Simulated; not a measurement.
# F6SiK2, HSE06: a self-consistent calculation at fixed positions

Program: an electronic-structure code (development build), plane waves with its own PAW datasets. The cell is strained, with displaced atoms. It was generated, and needn't be a real material.

## Input

Lengths are in Å, energies in eV and positions fractional. Keys for the starting density, mixing and convergence are left out.

```yaml
crystal:
  lattice:
    - [-0.03255, 4.111334, 4.141392]
    - [4.05805, -0.017161, 4.126003]
    - [4.023072, 4.060968, 0.017817]
  atoms:
    - { symbol: F, position: [0.787588, 0.204769, 0.21218] }
    - { symbol: F, position: [0.216807, 0.781959, 0.206442] }
    - { symbol: F, position: [0.208229, 0.800016, 0.792671] }
    - { symbol: F, position: [0.798857, 0.206417, 0.792226] }
    - { symbol: F, position: [0.22001, 0.200501, 0.795117] }
    - { symbol: F, position: [0.798213, 0.796829, 0.208376] }
    - { symbol: Si, position: [0.025299, 0.98671, 0.988217] }
    - { symbol: K, position: [0.240186, 0.231089, 0.256343] }
    - { symbol: K, position: [0.748927, 0.756515, 0.751292] }
kpoints:
  mp_grid: { grid: [2, 2, 2], shift: [0, 0, 0] }
magnetization:
  spin_polarized: false
scf:
  occupations: { method: fermi_dirac, width: 0.0238 }
hamiltonian:
  pseudopotentials: { kind: paw }
  xc: hse06
basis:
  ecutwfc: 420
```

## Result

The hybrid ran on the mesh above. Its free energy and density were then corrected to a 4×4×4 mesh, by adding the change that a PBE run showed between the two meshes.

- Free energy: -8574.3743 eV per cell, -952.7083 eV per atom (its zero depends on the PAW datasets)
- Valence electrons: 64
- k-points at the start of the run: 8
- Spin: not polarised

Electrons near each atom are the smooth valence density's integral over a sphere (radii in Å: F 0.96, Si 1.40, K 1.40). The spheres may overlap, only waves up to 11 Å⁻¹ are summed, and the values aren't ionic charges.

| Atom | Electrons |
|---|---|
| F 1 | 6.79 |
| F 2 | 6.84 |
| F 3 | 6.91 |
| F 4 | 6.82 |
| F 5 | 6.83 |
| F 6 | 6.82 |
| Si 7 | 8.23 |
| K 8 | 7.81 |
| K 9 | 7.81 |

Long-wave Fourier components of the smooth valence density, as its integral over the cell times exp(-iG·r), in electrons:

| h k l | d, Å | Re | Im |
|---|---|---|---|
| 1 0 0 | 4.763 | 12.0 | -0.48 |
| 0 1 0 | 4.739 | 13.7 | 0.22 |
| 1 1 1 | 4.712 | 11.8 | -0.40 |
| 0 0 1 | 4.685 | 11.9 | 0.00 |
| 1 1 0 | 4.125 | 3.45 | -0.71 |
| 1 0 1 | 4.094 | 3.19 | -0.66 |
| 0 1 1 | 4.056 | 3.39 | 0.87 |
| 2 1 1 | 2.918 | 2.73 | 2.29 |
| 1 -1 0 | 2.906 | 2.59 | -0.40 |
| 0 1 -1 | 2.894 | 2.74 | 0.14 |
| 1 2 1 | 2.893 | 3.18 | 1.99 |
| 1 0 -1 | 2.891 | 2.40 | -0.03 |
| 1 1 2 | 2.858 | 2.83 | -0.12 |
| 2 1 0 | 2.491 | -3.04 | 0.35 |

This state isn't known to be the ground state.
